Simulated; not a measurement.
# C4S2BH7, a composed functional: a self-consistent calculation at fixed positions

Program: an electronic-structure code (development build), plane waves with its own PAW datasets. The system is an isolated atom, molecule or cluster in a periodic box.

## Input

Lengths are in Å, energies in eV and positions fractional. Keys for the starting density, mixing and convergence are left out.

```yaml
crystal:
  lattice:
    - [14.444091, 0.0, 0.0]
    - [0.0, 14.582408, 0.0]
    - [0.0, 0.0, 17.158365]
  atoms:
    - { symbol: C, position: [0.529192331, 0.453629301, 0.409813893] }
    - { symbol: S, position: [0.47907062, 0.503661995, 0.323933849] }
    - { symbol: S, position: [0.403409973, 0.607700876, 0.380663709] }
    - { symbol: C, position: [0.440438916, 0.576345977, 0.478887469] }
    - { symbol: C, position: [0.468874698, 0.475045397, 0.480500635] }
    - { symbol: B, position: [0.52585029, 0.454891894, 0.55928412] }
    - { symbol: C, position: [0.571057911, 0.440541577, 0.627492954] }
    - { symbol: H, position: [0.596883657, 0.482712883, 0.418649358] }
    - { symbol: H, position: [0.53613597, 0.381156218, 0.403892636] }
    - { symbol: H, position: [0.384806162, 0.5871708, 0.518303737] }
    - { symbol: H, position: [0.496113519, 0.618843782, 0.495037616] }
    - { symbol: H, position: [0.408081093, 0.434703407, 0.478824601] }
    - { symbol: H, position: [0.615193838, 0.382825261, 0.634284529] }
    - { symbol: H, position: [0.566332536, 0.489748013, 0.676066151] }
kpoints:
  mp_grid: { grid: [1, 1, 1], shift: [0.0, 0.0, 0.0] }
magnetization:
  spin_polarized: false
scf:
  occupations: { method: fermi_dirac }
  lower_state_search: "off"
hamiltonian:
  pseudopotentials: { kind: paw }
  xc: { exchange: { b88: 0.45, rpw86: 0.55 }, correlation: lyp }
basis:
  ecutwfc: 420
```

## Result

- Free energy: -3106.9363 eV per cell, -221.9240 eV per atom (its zero depends on the PAW datasets)
- Energy extrapolated to zero smearing: -3106.9362 eV per cell
- Valence electrons: 38
- k-points at the start of the run: 1
- Spin: not polarised

Electrons near each atom are the smooth valence density's integral over a sphere (radii in Å: C 1.06, S 1.32, B 1.15, H 0.66). The spheres may overlap, only waves up to 11 Å⁻¹ are summed, and the values aren't ionic charges.

| Atom | Electrons |
|---|---|
| C 1 | 4.59 |
| S 2 | 5.56 |
| S 3 | 5.52 |
| C 4 | 4.58 |
| C 5 | 4.63 |
| B 6 | 3.41 |
| C 7 | 4.50 |
| H 8 | 0.91 |
| H 9 | 0.91 |
| H 10 | 0.92 |
| H 11 | 0.94 |
| H 12 | 0.93 |
| H 13 | 0.88 |
| H 14 | 0.83 |

Long-wave Fourier components of the smooth valence density, as its integral over the cell times exp(-iG·r), in electrons:

| h k l | d, Å | Re | Im |
|---|---|---|---|
| 0 0 1 | 17.158 | -29.1 | -7.97 |
| 0 1 0 | 14.582 | -33.6 | 0.92 |
| 1 0 0 | 14.444 | -34.0 | -2.78 |
| 0 1 1 | 11.112 | 29.2 | 6.04 |
| 0 1 -1 | 11.112 | 22.1 | -7.80 |
| 1 0 1 | 11.050 | 21.4 | 9.82 |
| 1 0 -1 | 11.050 | 30.7 | -4.72 |
| 1 1 0 | 10.262 | 34.5 | 1.61 |
| 1 -1 0 | 10.262 | 26.1 | 2.42 |
| 1 1 1 | 8.807 | -25.3 | -8.59 |
| 1 1 -1 | 8.807 | -27.3 | 5.67 |
| 1 -1 1 | 8.807 | -13.3 | -8.01 |
| 1 -1 -1 | 8.807 | -26.5 | 3.24 |
| 0 0 2 | 8.579 | 10.5 | 9.47 |

This state isn't known to be the ground state.
